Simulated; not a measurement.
# Sr4Se4, a composed functional: a self-consistent calculation at fixed positions

Program: an electronic-structure code (development build), plane waves with its own PAW datasets. The cell is strained, with displaced atoms. It was generated, and needn't be a real material.

## Input

Lengths are in Å, energies in eV and positions fractional. Keys for the starting density, mixing and convergence are left out.

```yaml
crystal:
  lattice:
    - [-3.139464, -0.000642, 3.140416]
    - [3.134675, -6.279838, 3.136911]
    - [3.135726, 6.279605, 3.135393]
  atoms:
    - { symbol: Sr, position: [0.000578, 0.994025, 0.000451] }
    - { symbol: Sr, position: [3.2e-05, 0.504808, 0.493807] }
    - { symbol: Sr, position: [0.514145, 0.999198, 0.500357] }
    - { symbol: Sr, position: [0.509258, 0.505793, 0.008447] }
    - { symbol: Se, position: [0.998823, 0.252523, 0.745108] }
    - { symbol: Se, position: [0.999441, 0.747511, 0.256261] }
    - { symbol: Se, position: [0.490639, 0.252411, 0.245545] }
    - { symbol: Se, position: [0.496127, 0.753897, 0.746582] }
kpoints:
  mp_grid: { grid: [4, 3, 3], shift: [0.0, 0.0, 0.0] }
magnetization:
  spin_polarized: false
scf:
  occupations: { method: fermi_dirac }
  lower_state_search: "off"
hamiltonian:
  pseudopotentials: { kind: paw }
  xc: { exchange: r2scan, correlation: pbesol }
basis:
  ecutwfc: 500
```

## Result

- Free energy: -36203.6339 eV per cell, -4525.4542 eV per atom (its zero depends on the PAW datasets)
- Energy extrapolated to zero smearing: -36203.6339 eV per cell
- Valence electrons: 104
- k-points at the start of the run: 19
- Spin: not polarised

Electrons near each atom are the smooth valence density's integral over a sphere (radii in Å: Sr 1.40, Se 1.40). The spheres may overlap, only waves up to 11 Å⁻¹ are summed, and the values aren't ionic charges.

| Atom | Electrons |
|---|---|
| Sr 1 | 8.03 |
| Sr 2 | 8.05 |
| Sr 3 | 8.04 |
| Sr 4 | 8.03 |
| Se 5 | 15.16 |
| Se 6 | 15.20 |
| Se 7 | 15.17 |
| Se 8 | 15.18 |

Long-wave Fourier components of the smooth valence density, as the integral over the cell of the density times exp(-iG·r), in electrons:

| h k l | d, Å | Re | Im |
|---|---|---|---|
| 0 1 0 | 7.245 | -0.34 | 0.87 |
| 0 0 1 | 7.245 | -0.97 | -0.73 |
| 0 1 -1 | 6.280 | -0.02 | -1.86 |
| 1 0 0 | 4.441 | 0.06 | -0.03 |
| 0 1 1 | 4.434 | 0.02 | 0.61 |
| 1 1 0 | 3.787 | -0.92 | 0.31 |
| 1 0 1 | 3.786 | -1.44 | -0.19 |
| 0 2 -1 | 3.786 | 1.84 | 0.83 |
| 0 1 -2 | 3.786 | 2.25 | 0.54 |
| 1 0 -1 | 3.786 | -0.50 | -0.24 |
| 1 -1 0 | 3.785 | -0.12 | 0.01 |
| 1 1 -1 | 3.626 | -26.7 | -1.05 |
| 1 -1 1 | 3.625 | -26.7 | -2.98 |
| 0 2 0 | 3.623 | -26.7 | 0.71 |

This state isn't known to be the ground state.
